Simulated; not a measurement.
# Mn8Tb4, PBE: a self-consistent calculation at fixed positions

Program: an electronic-structure code (development build), plane waves with its own PAW datasets. The cell is strained, with displaced atoms. It was generated, and needn't be a real material.

## Input

Lengths are in Å, energies in eV and positions fractional. Keys for the starting density, mixing and convergence are left out.

```yaml
crystal:
  lattice:
    - [-3.748525, 7.607566, 3.894883]
    - [3.807717, 0.038446, 3.877183]
    - [3.805262, 3.811702, 0.0409]
  atoms:
    - { symbol: Mn, position: [0.307128, 0.959838, 0.710492] }
    - { symbol: Mn, position: [0.818692, 0.431901, 0.639837] }
    - { symbol: Mn, position: [0.052565, 0.609504, 0.676949] }
    - { symbol: Mn, position: [0.553781, 0.216999, 0.613563] }
    - { symbol: Mn, position: [0.311143, 0.893705, 0.159928] }
    - { symbol: Mn, position: [0.808062, 0.384795, 0.157714] }
    - { symbol: Mn, position: [0.313995, 0.400331, 0.626462] }
    - { symbol: Mn, position: [0.804422, 0.945457, 0.613197] }
    - { symbol: Tb, position: [0.999814, 0.042204, 0.969903] }
    - { symbol: Tb, position: [0.485192, 0.488003, 0.044557] }
    - { symbol: Tb, position: [0.121735, 0.373656, 0.237203] }
    - { symbol: Tb, position: [0.611815, 0.844744, 0.272902] }
kpoints:
  mp_grid: { grid: [2, 4, 4], shift: [0.0, 0.0, 0.0] }
magnetization:
  spin_polarized: false
scf:
  occupations: { method: fermi_dirac }
  lower_state_search: "off"
hamiltonian:
  pseudopotentials: { kind: paw }
  xc: pbe
basis:
  ecutwfc: 420
```

## Result

- Free energy: -70940.5537 eV per cell, -5911.7128 eV per atom (its zero depends on the PAW datasets)
- Energy extrapolated to zero smearing: -70938.8558 eV per cell
- Valence electrons: 196
- k-points at the start of the run: 20
- Spin: not polarised

Electrons near each atom are the smooth valence density's integral over a sphere (radii in Å: Mn 1.40, Tb 1.40). The spheres may overlap, only waves up to 11 Å⁻¹ are summed, and the values aren't ionic charges.

| Atom | Electrons |
|---|---|
| Mn 1 | 14.72 |
| Mn 2 | 14.39 |
| Mn 3 | 14.45 |
| Mn 4 | 14.51 |
| Mn 5 | 14.50 |
| Mn 6 | 14.48 |
| Mn 7 | 14.72 |
| Mn 8 | 14.35 |
| Tb 9 | 17.02 |
| Tb 10 | 16.96 |
| Tb 11 | 16.95 |
| Tb 12 | 16.92 |

Long-wave Fourier components of the smooth valence density, as its integral over the cell times exp(-iG·r), in electrons:

| h k l | d, Å | Re | Im |
|---|---|---|---|
| 1 0 0 | 8.806 | -0.72 | -2.32 |
| 0 1 0 | 4.633 | -6.98 | -13.6 |
| 0 1 1 | 4.605 | 8.95 | 7.40 |
| 1 0 1 | 4.576 | 7.48 | -0.38 |
| 1 1 1 | 4.449 | 1.33 | -22.4 |
| 2 0 0 | 4.403 | -2.40 | 9.77 |
| 1 -1 0 | 4.390 | -7.93 | 4.13 |
| 0 0 1 | 4.386 | -3.10 | 6.74 |
| 1 1 0 | 3.861 | -1.29 | -6.27 |
| 2 0 1 | 3.798 | -1.44 | 0.22 |
| 1 -1 -1 | 3.792 | -13.5 | 2.79 |
| 2 1 1 | 3.542 | -2.58 | -4.16 |
| 1 0 -1 | 3.493 | 1.28 | -17.3 |
| 2 -1 0 | 3.471 | -11.3 | 6.31 |

This state isn't known to be the ground state.
